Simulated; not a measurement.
# TbBi2ClC4, PBE: a self-consistent calculation at fixed positions

Program: an electronic-structure code (development build), plane waves with its own PAW datasets. The cell is a known structure type with other elements put in, at an estimated volume. It was generated, and needn't be a real material.

## Input

Lengths are in Å, energies in eV and positions fractional. Keys for the starting density, mixing and convergence are left out.

```yaml
crystal:
  lattice:
    - [3.84071176, 0.0, 0.0]
    - [0.0, 3.84071176, 0.0]
    - [0.0, 0.0, 8.86188014]
  atoms:
    - { symbol: Tb, position: [0.0, 0.0, 0.0], spin: 6.0 }
    - { symbol: Bi, position: [0.5, 0.5, 0.7182] }
    - { symbol: Bi, position: [0.5, 0.5, 0.2818] }
    - { symbol: Cl, position: [0.0, 0.0, 0.5] }
    - { symbol: C, position: [0.5, 0.0, 0.842] }
    - { symbol: C, position: [0.0, 0.5, 0.842] }
    - { symbol: C, position: [0.5, 0.0, 0.158] }
    - { symbol: C, position: [0.0, 0.5, 0.158] }
kpoints:
  mp_grid: { grid: [5, 5, 2], shift: [0.0, 0.0, 0.5] }
magnetization:
  spin_polarized: true
  magnetic_field: -222.47
scf:
  occupations: { method: gaussian, width: 0.2077 }
hamiltonian:
  pseudopotentials: { kind: paw }
  xc: pbe
basis:
  ecutwfc: 420
```

## Result

- Free energy: -36808.1545 eV per cell, -4601.0193 eV per atom (its zero depends on the PAW datasets)
- Energy extrapolated to zero smearing: -36808.0776 eV per cell
- Valence electrons: 72
- k-points at the start of the run: 6
- Spin: collinear
- Total spin moment of the cell: about -5.6 μB

Electrons near each atom are the smooth valence density's integral over a sphere (radii in Å: Tb 1.40, Bi 1.40, Cl 1.28, C 1.06). The spheres may overlap, only waves up to 11 Å⁻¹ are summed, and the values aren't ionic charges. The spin moments are the program's own, from other spheres that don't overlap.

| Atom | Electrons | Spin moment, μB |
|---|---|---|
| Tb 1 | 17.17 | -5.97 |
| Bi 2 | 13.05 | -0.01 |
| Bi 3 | 13.05 | -0.01 |
| Cl 4 | 6.20 | 0.00 |
| C 5 | 3.65 | 0.09 |
| C 6 | 3.65 | 0.09 |
| C 7 | 3.65 | 0.09 |
| C 8 | 3.65 | 0.09 |

Long-wave Fourier components of the smooth valence density, as its integral over the cell times exp(-iG·r), in electrons:

| h k l | d, Å | Re | Im |
|---|---|---|---|
| 0 0 1 | 8.862 | 14.0 | 0.00 |
| 0 0 2 | 4.431 | -5.01 | 0.00 |
| 0 1 0 | 3.841 | -1.20 | 0.00 |
| 1 0 0 | 3.841 | -1.20 | 0.00 |
| 0 1 1 | 3.524 | 12.3 | 0.00 |
| 0 1 -1 | 3.524 | 12.3 | 0.00 |
| 1 0 1 | 3.524 | 12.3 | 0.00 |
| 1 0 -1 | 3.524 | 12.3 | 0.00 |
| 0 0 3 | 2.954 | 7.62 | 0.00 |
| 0 1 2 | 2.902 | 28.5 | 0.00 |
| 0 1 -2 | 2.902 | 28.5 | 0.00 |
| 1 0 2 | 2.902 | 28.5 | 0.00 |
| 1 0 -2 | 2.902 | 28.5 | 0.00 |
| 1 1 0 | 2.716 | 19.2 | 0.00 |

This state isn't known to be the ground state. An open f shell has many self-consistent states, and a run often ends in a higher one.
